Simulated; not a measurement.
# SnRb2I6, a composed functional: a self-consistent calculation at fixed positions

Program: an electronic-structure code (development build), plane waves with its own PAW datasets. The cell is disordered. It was generated, and needn't be a real material.

## Input

Lengths are in Å, energies in eV and positions fractional. Keys for the starting density, mixing and convergence are left out.

```yaml
crystal:
  lattice:
    - [6.207312, -0.052629, -0.479762]
    - [0.357259, 7.72846, 0.248298]
    - [0.715363, -0.104508, 8.159324]
  atoms:
    - { symbol: Sn, position: [0.425204, 0.45238, 0.084478] }
    - { symbol: Rb, position: [0.72786, 0.866083, 0.140855] }
    - { symbol: Rb, position: [0.926291, 0.373443, 0.344706] }
    - { symbol: I, position: [0.180601, 0.72293, 0.822149] }
    - { symbol: I, position: [0.352066, 0.035322, 0.471202] }
    - { symbol: I, position: [0.858742, 0.971605, 0.601828] }
    - { symbol: I, position: [0.854864, 0.260962, 0.887814] }
    - { symbol: I, position: [0.664107, 0.604747, 0.706693] }
    - { symbol: I, position: [0.350584, 0.119485, 0.857278] }
kpoints:
  mp_grid: { grid: [3, 3, 3], shift: [0.0, 0.5, 0.5] }
magnetization:
  spin_polarized: false
scf:
  occupations: { method: fermi_dirac, width: 0.0389 }
  lower_state_search: "off"
hamiltonian:
  pseudopotentials: { kind: paw }
  xc: { exchange: rpbe, correlation: pbe }
basis:
  ecutwfc: 420
```

## Result

- Free energy: -57714.4217 eV per cell, -6412.7135 eV per atom (its zero depends on the PAW datasets)
- Energy extrapolated to zero smearing: -57714.3959 eV per cell
- Valence electrons: 134
- k-points at the start of the run: 14
- Spin: not polarised

Electrons near each atom are the smooth valence density's integral over a sphere (radii in Å: Sn 1.40, Rb 1.40, I 1.40). The spheres may overlap, only waves up to 11 Å⁻¹ are summed, and the values aren't ionic charges.

| Atom | Electrons |
|---|---|
| Sn 1 | 11.95 |
| Rb 2 | 7.44 |
| Rb 3 | 7.45 |
| I 4 | 15.04 |
| I 5 | 15.07 |
| I 6 | 15.05 |
| I 7 | 15.04 |
| I 8 | 15.06 |
| I 9 | 15.04 |

Long-wave Fourier components of the smooth valence density, as the integral over the cell of the density times exp(-iG·r), in electrons:

| h k l | d, Å | Re | Im |
|---|---|---|---|
| 0 0 1 | 8.189 | 7.90 | 39.5 |
| 0 1 0 | 7.734 | 13.7 | -5.46 |
| 1 0 0 | 6.222 | -5.89 | 3.39 |
| 0 1 1 | 5.688 | -29.8 | -3.01 |
| 0 1 -1 | 5.559 | -13.1 | -15.3 |
| 1 0 1 | 4.977 | -7.44 | -1.71 |
| 1 1 0 | 4.933 | 3.21 | -9.31 |
| 1 0 -1 | 4.931 | -2.94 | -12.0 |
| 1 -1 0 | 4.767 | 3.42 | -9.41 |
| 1 1 1 | 4.267 | 19.6 | 20.4 |
| 1 1 -1 | 4.184 | 7.03 | -2.17 |
| 1 -1 -1 | 4.132 | -15.8 | 7.32 |
| 1 -1 1 | 4.108 | 6.92 | 3.21 |
| 0 0 2 | 4.094 | -1.83 | 11.5 |

This state isn't known to be the ground state.
